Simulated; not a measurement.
# Dy2Ge4, PBE: a self-consistent calculation at fixed positions

Program: an electronic-structure code (development build), plane waves with its own PAW datasets. The cell is a known structure type with other elements put in, at an estimated volume. It was generated, and needn't be a real material.

## Input

Lengths are in Å, energies in eV and positions fractional. Keys for the starting density, mixing and convergence are left out.

```yaml
crystal:
  lattice:
    - [1.91838953, 3.32274599, 4.48090985]
    - [-1.91838953, 3.32274599, 0.0]
    - [1.91838953, 3.32274599, -4.48090985]
  atoms:
    - { symbol: Dy, position: [0.0, 0.0, 0.0], spin: 5.0 }
    - { symbol: Dy, position: [0.5, 0.0, 0.5], spin: -5.0 }
    - { symbol: Ge, position: [0.41665, 0.3334, 0.91665] }
    - { symbol: Ge, position: [0.91665, 0.3334, 0.41665] }
    - { symbol: Ge, position: [0.0833, 0.6667, 0.5833] }
    - { symbol: Ge, position: [0.5833, 0.6667, 0.0833] }
kpoints:
  mp_grid: { grid: [4, 5, 4], shift: [0.0, 0.5, 0.0] }
magnetization:
  spin_polarized: true
scf:
  occupations: { method: fermi_dirac }
hamiltonian:
  pseudopotentials: { kind: paw }
  xc: pbe
basis:
  ecutwfc: 420
```

## Result

- Free energy: -38390.9180 eV per cell, -6398.4863 eV per atom (its zero depends on the PAW datasets)
- Energy extrapolated to zero smearing: -38390.7694 eV per cell
- Valence electrons: 96
- k-points at the start of the run: 42 (the crystal's symmetry wasn't imposed)
- Spin: collinear
- Total spin moment of the cell: about 0.0 μB

Electrons near each atom are the smooth valence density's integral over a sphere (radii in Å: Dy 1.40, Ge 1.40). The spheres may overlap, only waves up to 11 Å⁻¹ are summed, and the values aren't ionic charges. The spin moments are the program's own, from other spheres that don't overlap.

| Atom | Electrons | Spin moment, μB |
|---|---|---|
| Dy 1 | 17.94 | 4.56 |
| Dy 2 | 17.94 | -4.56 |
| Ge 3 | 13.64 | 0.00 |
| Ge 4 | 13.64 | 0.00 |
| Ge 5 | 13.64 | 0.00 |
| Ge 6 | 13.64 | 0.00 |

Long-wave Fourier components of the smooth valence density, as its integral over the cell times exp(-iG·r), in electrons:

| h k l | d, Å | Re | Im |
|---|---|---|---|
| 1 0 -1 | 4.481 | -14.8 | 0.00 |
| 1 0 1 | 3.323 | 6.45 | -0.01 |
| 0 1 0 | 3.323 | 6.43 | 0.01 |
| 1 1 1 | 3.323 | 6.43 | 0.00 |
| 0 0 2 | 2.669 | 41.1 | 0.01 |
| 1 -1 -1 | 2.669 | 41.1 | 0.01 |
| 2 0 0 | 2.669 | 41.1 | 0.01 |
| 1 1 -1 | 2.669 | 41.1 | -0.01 |
| 0 1 2 | 2.669 | 41.1 | 0.00 |
| 2 1 0 | 2.669 | 41.1 | 0.00 |
| 2 0 -2 | 2.240 | 51.3 | 0.00 |
| 1 -1 1 | 1.918 | 44.5 | 0.02 |
| 2 1 2 | 1.918 | 44.5 | 0.01 |
| 1 2 1 | 1.918 | 44.5 | -0.01 |

This state isn't known to be the ground state. An open f shell has many self-consistent states, and a run often ends in a higher one.
